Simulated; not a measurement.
# Sb2Na2, PBE: a self-consistent calculation at fixed positions

Program: an electronic-structure code (development build), plane waves with its own PAW datasets. The cell is a crystal's, with a point defect. It was generated, and needn't be a real material.

## Input

Lengths are in Å, energies in eV and positions fractional. Keys for the starting density, mixing and convergence are left out.

```yaml
crystal:
  lattice:
    - [-0.017552, 3.670338, 3.636483]
    - [3.680793, -0.051063, 3.669994]
    - [3.666604, 3.689661, -0.036875]
  atoms:
    - { symbol: Sb, position: [0.501126, 0.495751, 0.498453] }
    - { symbol: Na, position: [0.799561, 0.710671, 0.757035] }
    - { symbol: Sb, position: [0.981295, 0.010379, 0.003028] }
    - { symbol: Na, position: [0.233576, 0.25338, 0.266368] }
kpoints:
  mp_grid: { grid: [4, 4, 4], shift: [0.0, 0.0, 0.0] }
magnetization:
  spin_polarized: false
scf:
  occupations: { method: fermi_dirac }
  lower_state_search: "off"
hamiltonian:
  pseudopotentials: { kind: paw }
  xc: pbe
basis:
  ecutwfc: 420
```

## Result

- Free energy: -15942.5045 eV per cell, -3985.6261 eV per atom (its zero depends on the PAW datasets)
- Energy extrapolated to zero smearing: -15942.4776 eV per cell
- Valence electrons: 48
- k-points at the start of the run: 36
- Spin: not polarised

Electrons near each atom are the smooth valence density's integral over a sphere (radii in Å: Sb 1.40, Na 1.40). The spheres may overlap, only waves up to 11 Å⁻¹ are summed, and the values aren't ionic charges.

| Atom | Electrons |
|---|---|
| Sb 1 | 13.01 |
| Na 2 | 8.37 |
| Sb 3 | 13.00 |
| Na 4 | 8.36 |

Long-wave Fourier components of the smooth valence density, as its integral over the cell times exp(-iG·r), in electrons:

| h k l | d, Å | Re | Im |
|---|---|---|---|
| 0 1 0 | 4.295 | -2.02 | -1.26 |
| 0 0 1 | 4.273 | -0.44 | -0.29 |
| 1 0 0 | 4.243 | 3.00 | 1.06 |
| 1 1 1 | 4.216 | -0.66 | 0.09 |
| 1 0 1 | 3.705 | 6.76 | 3.56 |
| 0 1 1 | 3.682 | 6.47 | -1.05 |
| 1 1 0 | 3.671 | 6.31 | 0.61 |
| 0 1 -1 | 2.633 | 27.9 | 2.08 |
| 1 -1 0 | 2.623 | 27.0 | -1.38 |
| 1 0 -1 | 2.601 | 27.5 | 0.56 |
| 1 1 2 | 2.601 | 27.8 | -1.30 |
| 1 2 1 | 2.599 | 27.9 | 0.79 |
| 2 1 1 | 2.583 | 27.1 | -0.69 |
| 1 -1 1 | 2.248 | 3.30 | 0.23 |

This state isn't known to be the ground state.
